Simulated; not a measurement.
# Ba2Hg, PBE: a self-consistent calculation at fixed positions

Program: an electronic-structure code (development build), plane waves with its own PAW datasets. The cell matches entry 1542139 of the Crystallography Open Database, at 0.978 times its volume per atom.

## Input

Lengths are in Å, energies in eV and positions fractional. Keys for the starting density, mixing and convergence are left out.

```yaml
crystal:
  lattice:
    - [0.0, 4.168371, 0.0]
    - [4.168371, 0.0, 0.0]
    - [2.084185, 2.084185, -7.537804]
  atoms:
    - { symbol: Ba, position: [0.37, 0.37, 0.26] }
    - { symbol: Ba, position: [0.63, 0.63, 0.74] }
    - { symbol: Hg, position: [0.0, 0.0, 0.0] }
kpoints:
  mp_grid: { grid: [5, 5, 3], shift: [0.5, 0.5, 0.0] }
magnetization:
  spin_polarized: false
scf:
  occupations: { method: fermi_dirac }
  lower_state_search: "off"
hamiltonian:
  pseudopotentials: { kind: paw }
  xc: pbe
basis:
  ecutwfc: 420
```

## Result

- Free energy: -25713.7202 eV per cell, -8571.2401 eV per atom (its zero depends on the PAW datasets)
- Energy extrapolated to zero smearing: -25713.6660 eV per cell
- Valence electrons: 40
- k-points at the start of the run: 24
- Spin: not polarised

Electrons near each atom are the smooth valence density's integral over a sphere (radii in Å: Ba 1.40, Hg 1.40). The spheres may overlap, only waves up to 11 Å⁻¹ are summed, and the values aren't ionic charges.

| Atom | Electrons |
|---|---|
| Ba 1 | 7.36 |
| Ba 2 | 7.36 |
| Hg 3 | 18.59 |

Long-wave Fourier components of the smooth valence density, as its integral over the cell times exp(-iG·r), in electrons:

| h k l | d, Å | Re | Im |
|---|---|---|---|
| 0 0 1 | 7.538 | 17.5 | 0.00 |
| 0 1 0 | 4.018 | 8.18 | 0.00 |
| 0 1 1 | 4.018 | 8.18 | 0.00 |
| 1 0 0 | 4.018 | 8.18 | 0.00 |
| 1 0 1 | 4.018 | 8.18 | 0.00 |
| 0 0 2 | 3.769 | 5.18 | 0.00 |
| 0 1 2 | 3.208 | 19.0 | 0.00 |
| 0 1 -1 | 3.208 | 19.0 | 0.00 |
| 1 0 2 | 3.208 | 19.0 | 0.00 |
| 1 0 -1 | 3.208 | 19.0 | 0.00 |
| 1 1 1 | 2.947 | 18.9 | 0.00 |
| 1 -1 0 | 2.947 | 18.9 | 0.00 |
| 1 1 2 | 2.745 | 11.0 | 0.00 |
| 1 -1 1 | 2.745 | 11.0 | 0.00 |

This state isn't known to be the ground state.
